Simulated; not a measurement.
# Te6Mo5Ag, r2SCAN: a self-consistent calculation at fixed positions

Program: an electronic-structure code (development build), plane waves with its own PAW datasets. The cell is a crystal's, with a point defect. It was generated, and needn't be a real material.

## Input

Lengths are in Å, energies in eV and positions fractional. Keys for the starting density, mixing and convergence are left out.

```yaml
crystal:
  lattice:
    - [0.033166, 4.705395, -0.062899]
    - [8.815419, -2.289585, -0.085701]
    - [4.552265, 0.14156, -7.923553]
  atoms:
    - { symbol: Te, position: [0.891078, 0.755452, 0.666673] }
    - { symbol: Te, position: [0.084913, 0.249298, 0.366216] }
    - { symbol: Mo, position: [0.762001, 0.422009, 0.703982] }
    - { symbol: Ag, position: [0.986664, 0.03332, 0.990994] }
    - { symbol: Mo, position: [0.873395, 0.710938, 0.404154] }
    - { symbol: Mo, position: [0.152346, 0.279593, 0.666863] }
    - { symbol: Te, position: [0.829509, 0.603883, 0.12886] }
    - { symbol: Te, position: [0.14348, 0.366001, 0.936357] }
    - { symbol: Te, position: [0.525243, 0.096863, 0.752577] }
    - { symbol: Te, position: [0.479044, 0.922882, 0.22888] }
    - { symbol: Mo, position: [0.666565, 0.365685, 0.429915] }
    - { symbol: Mo, position: [0.293848, 0.624412, 0.571711] }
kpoints:
  mp_grid: { grid: [4, 3, 3], shift: [0.0, 0.5, 0.5] }
magnetization:
  spin_polarized: false
scf:
  occupations: { method: cold, width: 0.1032 }
  lower_state_search: "off"
hamiltonian:
  pseudopotentials: { kind: paw }
  xc: r2scan
basis:
  ecutwfc: 500
```

## Result

- Free energy: -74408.8297 eV per cell, -6200.7358 eV per atom (its zero depends on the PAW datasets)
- Energy extrapolated to zero smearing: -74408.8300 eV per cell
- Valence electrons: 185
- k-points at the start of the run: 19
- Spin: not polarised

Electrons near each atom are the smooth valence density's integral over a sphere (radii in Å: Te 1.40, Mo 1.40, Ag 1.40). The spheres may overlap, only waves up to 11 Å⁻¹ are summed, and the values aren't ionic charges.

| Atom | Electrons |
|---|---|
| Te 1 | 14.20 |
| Te 2 | 14.15 |
| Mo 3 | 12.88 |
| Ag 4 | 18.11 |
| Mo 5 | 12.65 |
| Mo 6 | 12.78 |
| Te 7 | 14.15 |
| Te 8 | 14.15 |
| Te 9 | 14.34 |
| Te 10 | 14.14 |
| Mo 11 | 12.73 |
| Mo 12 | 12.71 |

Long-wave Fourier components of the smooth valence density, as its integral over the cell times exp(-iG·r), in electrons:

| h k l | d, Å | Re | Im |
|---|---|---|---|
| 0 0 1 | 7.860 | -16.9 | 14.0 |
| 0 1 1 | 7.799 | 42.6 | -12.2 |
| 0 1 0 | 7.600 | -12.5 | -13.8 |
| 0 1 2 | 4.567 | 17.6 | 7.13 |
| 1 -1 0 | 4.495 | 9.39 | -6.43 |
| 1 0 0 | 4.492 | 30.8 | 12.7 |
| 0 1 -1 | 4.447 | 6.22 | -0.10 |
| 0 2 1 | 4.414 | 44.0 | -6.05 |
| 1 0 1 | 4.235 | 16.9 | -1.15 |
| 1 -1 -1 | 4.131 | 8.61 | 11.7 |
| 0 0 2 | 3.930 | -4.53 | -7.68 |
| 0 2 2 | 3.900 | -12.5 | -15.7 |
| 0 2 0 | 3.800 | -9.83 | 0.47 |
| 1 -1 1 | 3.708 | 9.06 | 11.2 |

This state isn't known to be the ground state.
